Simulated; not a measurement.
# Cl12Zr2Fe2, PBE: a self-consistent calculation at fixed positions

Program: an electronic-structure code (development build), plane waves with its own PAW datasets. The cell is a known structure type with other elements put in, then strained and with its atoms displaced. It was generated, and needn't be a real material.

## Input

Lengths are in Å, energies in eV and positions fractional. Keys for the starting density, mixing and convergence are left out.

```yaml
crystal:
  lattice:
    - [2.96724, 5.236073, -0.069586]
    - [-3.097224, 5.31112, -0.037766]
    - [-0.059739, -0.116362, 11.414591]
  atoms:
    - { symbol: Cl, position: [0.372715, 0.918944, 0.637975] }
    - { symbol: Cl, position: [0.66777, 0.330769, 0.615083] }
    - { symbol: Cl, position: [0.963993, 0.70951, 0.621703] }
    - { symbol: Cl, position: [0.703974, 0.952804, 0.861368] }
    - { symbol: Cl, position: [0.013172, 0.305893, 0.864917] }
    - { symbol: Cl, position: [0.292062, 0.680751, 0.842483] }
    - { symbol: Cl, position: [0.660302, 0.971282, 0.354701] }
    - { symbol: Cl, position: [0.3195, 0.658721, 0.37778] }
    - { symbol: Cl, position: [0.004653, 0.312569, 0.372827] }
    - { symbol: Cl, position: [0.313659, 0.031135, 0.140449] }
    - { symbol: Cl, position: [0.035936, 0.671792, 0.148536] }
    - { symbol: Cl, position: [0.667274, 0.316348, 0.121449] }
    - { symbol: Zr, position: [0.681899, 0.640136, 0.7426] }
    - { symbol: Zr, position: [0.31202, 0.327838, 0.265749] }
    - { symbol: Fe, position: [0.013258, 0.015284, 0.7331] }
    - { symbol: Fe, position: [0.045907, 0.979176, 0.232835] }
kpoints:
  mp_grid: { grid: [4, 4, 2], shift: [0.5, 0.5, 0.5] }
magnetization:
  spin_polarized: false
scf:
  occupations: { method: fermi_dirac }
  lower_state_search: "off"
hamiltonian:
  pseudopotentials: { kind: paw }
  xc: pbe
basis:
  ecutwfc: 420
```

## Result

- Free energy: -30299.6241 eV per cell, -1893.7265 eV per atom (its zero depends on the PAW datasets)
- Energy extrapolated to zero smearing: -30299.5707 eV per cell
- Valence electrons: 140
- k-points at the start of the run: 16
- Spin: not polarised

Electrons near each atom are the smooth valence density's integral over a sphere (radii in Å: Cl 1.28, Zr 1.40, Fe 1.40). The spheres may overlap, only waves up to 11 Å⁻¹ are summed, and the values aren't ionic charges.

| Atom | Electrons |
|---|---|
| Cl 1 | 6.50 |
| Cl 2 | 6.28 |
| Cl 3 | 6.28 |
| Cl 4 | 6.27 |
| Cl 5 | 6.28 |
| Cl 6 | 6.29 |
| Cl 7 | 6.28 |
| Cl 8 | 6.27 |
| Cl 9 | 6.31 |
| Cl 10 | 6.44 |
| Cl 11 | 6.41 |
| Cl 12 | 6.19 |
| Zr 13 | 10.42 |
| Zr 14 | 10.39 |
| Fe 15 | 15.76 |
| Fe 16 | 15.84 |

Long-wave Fourier components of the smooth valence density, as its integral over the cell times exp(-iG·r), in electrons:

| h k l | d, Å | Re | Im |
|---|---|---|---|
| 0 0 1 | 11.412 | -3.82 | 0.03 |
| 0 0 2 | 5.706 | -54.5 | -5.39 |
| 0 1 0 | 5.313 | 20.7 | 3.44 |
| 1 1 0 | 5.272 | 20.0 | -4.54 |
| 1 0 0 | 5.200 | 22.2 | -5.65 |
| 1 1 -1 | 4.824 | -15.9 | -2.52 |
| 0 1 -1 | 4.818 | 17.1 | -1.55 |
| 0 1 1 | 4.815 | -13.2 | -3.63 |
| 1 0 -1 | 4.767 | 22.4 | -1.42 |
| 1 1 1 | 4.749 | 15.8 | 4.22 |
| 1 0 1 | 4.698 | -17.6 | -1.01 |
| 1 1 -2 | 3.912 | -13.0 | 13.5 |
| 0 1 -2 | 3.890 | -21.0 | 2.60 |
| 0 1 2 | 3.887 | -16.9 | -8.46 |

This state isn't known to be the ground state.
